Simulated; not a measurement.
# O, r2SCAN: a self-consistent calculation at fixed positions

Program: an electronic-structure code (development build), plane waves with its own PAW datasets. The system is an isolated atom, molecule or cluster in a periodic box.

## Input

Lengths are in Å, energies in eV and positions fractional. Keys for the starting density, mixing and convergence are left out.

```yaml
crystal:
  lattice:
    - [9.250782, 0.0, 0.0]
    - [0.0, 10.087228, 0.0]
    - [0.0, 0.0, 11.918652]
  atoms:
    - { symbol: O, position: [0.394639, 0.934913, 0.819048] }
kpoints:
  mp_grid: { grid: [1, 1, 1], shift: [0.0, 0.0, 0.0] }
magnetization:
  spin_polarized: false
scf:
  occupations: { method: fermi_dirac }
  lower_state_search: "off"
hamiltonian:
  pseudopotentials: { kind: paw }
  xc: r2scan
basis:
  ecutwfc: 500
```

## Result

- Free energy: -560.6442 eV per cell, -560.6442 eV per atom (its zero depends on the PAW datasets)
- Energy extrapolated to zero smearing: -560.4532 eV per cell
- Valence electrons: 6
- k-points at the start of the run: 1
- Spin: not polarised

Electrons near each atom are the smooth valence density's integral over a sphere (radii in Å: O 0.95). The spheres may overlap, only waves up to 11 Å⁻¹ are summed, and the values aren't ionic charges.

| Atom | Electrons |
|---|---|
| O 1 | 5.02 |

Long-wave Fourier components of the smooth valence density, as its integral over the cell times exp(-iG·r), in electrons:

| h k l | d, Å | Re | Im |
|---|---|---|---|
| 0 0 1 | 11.919 | 2.46 | 5.31 |
| 0 1 0 | 10.087 | 5.32 | 2.31 |
| 1 0 0 | 9.251 | -4.54 | -3.54 |
| 0 1 1 | 7.700 | 0.14 | 5.65 |
| 0 1 -1 | 7.700 | 4.22 | -3.76 |
| 1 0 1 | 7.308 | 1.27 | -5.47 |
| 1 0 -1 | 7.308 | -5.00 | 2.57 |
| 1 1 0 | 6.818 | -2.67 | -4.88 |
| 1 -1 0 | 6.818 | -5.39 | -1.39 |
| 0 0 2 | 5.959 | -3.52 | 4.15 |
| 1 1 1 | 5.918 | 3.23 | -4.37 |
| 1 1 -1 | 5.918 | -5.43 | 0.36 |
| 1 -1 1 | 5.918 | -0.98 | -5.35 |
| 1 -1 -1 | 5.918 | -3.45 | 4.20 |

This state isn't known to be the ground state.
